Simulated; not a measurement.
# O8P2Sc2, PBE: a self-consistent calculation at fixed positions

Program: an electronic-structure code (development build), plane waves with its own PAW datasets. The cell is strained, with displaced atoms. It was generated, and needn't be a real material.

## Input

Lengths are in Å, energies in eV and positions fractional. Keys for the starting density, mixing and convergence are left out.

```yaml
crystal:
  lattice:
    - [-3.406179, 3.372547, 3.014089]
    - [3.340391, -3.31731, 2.876736]
    - [3.433707, 3.344837, -2.9514]
  atoms:
    - { symbol: O, position: [0.521096, 0.327148, 0.201041] }
    - { symbol: O, position: [0.070746, 0.382875, 0.280965] }
    - { symbol: O, position: [0.148466, 0.367596, 0.805992] }
    - { symbol: O, position: [0.106579, 0.792887, 0.680625] }
    - { symbol: O, position: [0.188137, 0.876702, 0.287175] }
    - { symbol: O, position: [0.640536, 0.474325, 0.814738] }
    - { symbol: O, position: [0.635131, 0.953755, 0.6955] }
    - { symbol: O, position: [0.648278, 0.866351, 0.219636] }
    - { symbol: P, position: [0.527455, 0.507979, 0.026736] }
    - { symbol: P, position: [0.247974, 0.724222, 0.453307] }
    - { symbol: Sc, position: [0.985402, 0.023064, 0.012797] }
    - { symbol: Sc, position: [0.742175, 0.219398, 0.482447] }
kpoints:
  mp_grid: { grid: [4, 4, 4], shift: [0.5, 0.0, 0.5] }
magnetization:
  spin_polarized: false
scf:
  occupations: { method: fermi_dirac }
  lower_state_search: "off"
hamiltonian:
  pseudopotentials: { kind: paw }
  xc: pbe
basis:
  ecutwfc: 420
```

## Result

- Free energy: -10332.6107 eV per cell, -861.0509 eV per atom (its zero depends on the PAW datasets)
- Energy extrapolated to zero smearing: -10332.6107 eV per cell
- Valence electrons: 80
- k-points at the start of the run: 32
- Spin: not polarised

Electrons near each atom are the smooth valence density's integral over a sphere (radii in Å: O 0.95, P 1.39, Sc 1.40). The spheres may overlap, only waves up to 11 Å⁻¹ are summed, and the values aren't ionic charges.

| Atom | Electrons |
|---|---|
| O 1 | 5.87 |
| O 2 | 5.99 |
| O 3 | 5.70 |
| O 4 | 5.68 |
| O 5 | 5.96 |
| O 6 | 5.87 |
| O 7 | 5.75 |
| O 8 | 5.86 |
| P 9 | 8.14 |
| P 10 | 8.49 |
| Sc 11 | 9.83 |
| Sc 12 | 10.10 |

Long-wave Fourier components of the smooth valence density, as the integral over the cell of the density times exp(-iG·r), in electrons:

| h k l | d, Å | Re | Im |
|---|---|---|---|
| 0 0 1 | 4.789 | 0.34 | -3.69 |
| 1 -1 0 | 4.749 | -1.97 | 3.92 |
| 1 0 -1 | 4.494 | 3.56 | -3.09 |
| 1 0 0 | 4.470 | 3.84 | 4.66 |
| 0 1 0 | 4.396 | 4.91 | -4.84 |
| 0 1 -1 | 4.387 | 0.46 | 2.25 |
| 1 -1 -1 | 3.386 | 21.1 | -0.73 |
| 1 -1 1 | 3.358 | 20.8 | 1.24 |
| 1 1 -1 | 2.945 | 0.82 | -2.36 |
| 2 -1 -1 | 2.714 | 2.41 | 3.07 |
| 1 0 -2 | 2.710 | 1.75 | 2.80 |
| 2 -1 0 | 2.701 | -4.94 | 4.08 |
| 1 0 1 | 2.694 | -0.50 | -0.55 |
| 0 1 1 | 2.685 | -3.05 | -3.13 |

This state isn't known to be the ground state.
